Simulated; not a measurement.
# Au2Pr2Sb2, PBE +U with spin-orbit coupling: a self-consistent calculation at fixed positions

Program: an electronic-structure code (development build), plane waves with its own PAW datasets. The cell is a known structure type with other elements put in, at an estimated volume. It was generated, and needn't be a real material.

## Input

Lengths are in Å, energies in eV and positions fractional. Keys for the starting density, mixing and convergence are left out.

```yaml
crystal:
  lattice:
    - [2.350858, 4.071804, 0.0]
    - [-2.350858, 4.071804, 0.0]
    - [0.0, 0.0, 8.751309]
  atoms:
    - { symbol: Au, position: [0.0, 0.0, 0.0] }
    - { symbol: Au, position: [0.0, 0.0, 0.5] }
    - { symbol: Pr, position: [0.3333, 0.3334, 0.25] }
    - { symbol: Pr, position: [0.6666, 0.6667, 0.75] }
    - { symbol: Sb, position: [0.3333, 0.3334, 0.75] }
    - { symbol: Sb, position: [0.6666, 0.6667, 0.25] }
kpoints:
  mp_grid: { grid: [5, 5, 2], shift: [0.0, 0.0, 0.5] }
magnetization:
  noncollinear: true
  spin_orbit: true
scf:
  occupations: { method: fermi_dirac }
hamiltonian:
  pseudopotentials: { kind: paw_fr }
  xc: pbe
  hubbard:
    projectors: all-electron-ortho-atomic
    sites: [{ species: Au, l: d, u_eff: 3.03 }]
basis:
  ecutwfc: 420
```

## Result

- Free energy: -53227.9585 eV per cell, -8871.3264 eV per atom (its zero depends on the PAW datasets)
- Energy extrapolated to zero smearing: -53227.6297 eV per cell
- Valence electrons: 94
- k-points at the start of the run: 9
- Spin: spinor wavefunctions, with every site's spin moment under 0.01 μB

Electrons near each atom are the smooth valence density's integral over a sphere (radii in Å: Au 1.40, Pr 1.40, Sb 1.40). The spheres may overlap, only waves up to 11 Å⁻¹ are summed, and the values aren't ionic charges.

| Atom | Electrons |
|---|---|
| Au 1 | 17.72 |
| Au 2 | 17.72 |
| Pr 3 | 10.63 |
| Pr 4 | 10.63 |
| Sb 5 | 13.42 |
| Sb 6 | 13.42 |

Eigenvalues of the Hubbard occupation matrices (spin and orbital together):

- Au 1 5d: 0.97 0.97 0.97 0.97 0.98 0.98 0.99 0.99 0.99 0.99
- Au 2 5d: 0.97 0.97 0.97 0.97 0.98 0.98 0.99 0.99 0.99 0.99

Long-wave Fourier components of the smooth valence density, as the integral over the cell of the density times exp(-iG·r), in electrons:

| h k l | d, Å | Re | Im |
|---|---|---|---|
| 0 0 2 | 4.376 | -9.81 | 0.00 |
| 0 1 0 | 4.072 | 10.2 | 0.01 |
| 1 0 0 | 4.072 | 10.2 | -0.01 |
| 1 1 0 | 4.072 | 10.2 | 0.00 |
| 0 1 1 | 3.692 | 5.61 | 0.00 |
| 0 1 -1 | 3.692 | -5.61 | 0.00 |
| 1 0 1 | 3.692 | 5.61 | 0.00 |
| 1 0 -1 | 3.692 | -5.61 | 0.00 |
| 1 1 1 | 3.692 | -5.61 | 0.00 |
| 1 1 -1 | 3.692 | 5.61 | 0.00 |
| 0 1 2 | 2.981 | 37.8 | 0.00 |
| 0 1 -2 | 2.981 | 37.8 | 0.00 |
| 1 0 2 | 2.981 | 37.8 | 0.00 |
| 1 0 -2 | 2.981 | 37.8 | 0.00 |

A later search on this cell and these settings reached a lower state, so the state above isn't the ground state. An open f shell has many self-consistent states, and a run often ends in a higher one.
